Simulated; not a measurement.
# TmN2, PBE: a self-consistent calculation at fixed positions

Program: an electronic-structure code (development build), plane waves with its own PAW datasets. The cell is a known structure type with other elements put in, then strained and with its atoms displaced. It was generated, and needn't be a real material.

## Input

Lengths are in Å, energies in eV and positions fractional. Keys for the starting density, mixing and convergence are left out.

```yaml
crystal:
  lattice:
    - [0.003157, 2.811027, 2.756381]
    - [2.76429, 0.036795, 2.722742]
    - [2.76877, 2.781868, 0.032315]
  atoms:
    - { symbol: Tm, position: [0.986842, 0.06157, 0.986162] }
    - { symbol: "N", position: [0.276516, 0.26097, 0.223879] }
    - { symbol: "N", position: [0.739402, 0.726594, 0.766733] }
kpoints:
  mp_grid: { grid: [6, 6, 6], shift: [0.0, 0.5, 0.0] }
magnetization:
  spin_polarized: false
scf:
  occupations: { method: fermi_dirac }
  lower_state_search: "off"
hamiltonian:
  pseudopotentials: { kind: paw }
  xc: pbe
basis:
  ecutwfc: 420
```

## Result

- Free energy: -13677.9996 eV per cell, -4559.3332 eV per atom (its zero depends on the PAW datasets)
- Energy extrapolated to zero smearing: -13677.8869 eV per cell
- Valence electrons: 33
- k-points at the start of the run: 108
- Spin: not polarised

Electrons near each atom are the smooth valence density's integral over a sphere (radii in Å: Tm 1.40, N 1.02). The spheres may overlap, only waves up to 11 Å⁻¹ are summed, and the values aren't ionic charges.

| Atom | Electrons |
|---|---|
| Tm 1 | 21.08 |
| N 2 | 4.53 |
| N 3 | 4.55 |

Long-wave Fourier components of the smooth valence density, as its integral over the cell times exp(-iG·r), in electrons:

| h k l | d, Å | Re | Im |
|---|---|---|---|
| 1 1 1 | 3.209 | 16.5 | -3.52 |
| 1 0 0 | 3.204 | 15.4 | 1.40 |
| 0 0 1 | 3.159 | 17.0 | 1.43 |
| 0 1 0 | 3.152 | 14.2 | -6.14 |
| 1 0 1 | 2.777 | 8.52 | 2.67 |
| 0 1 1 | 2.765 | 8.06 | -4.87 |
| 1 1 0 | 2.723 | 8.09 | -4.39 |
| 2 1 1 | 1.968 | 15.0 | -1.63 |
| 1 1 2 | 1.962 | 15.0 | -1.28 |
| 1 -1 0 | 1.957 | 13.8 | 4.71 |
| 1 0 -1 | 1.941 | 14.8 | -0.34 |
| 1 2 1 | 1.940 | 12.9 | -6.09 |
| 0 1 -1 | 1.921 | 13.4 | -4.98 |
| 2 1 2 | 1.683 | 9.25 | -0.38 |

This state isn't known to be the ground state.
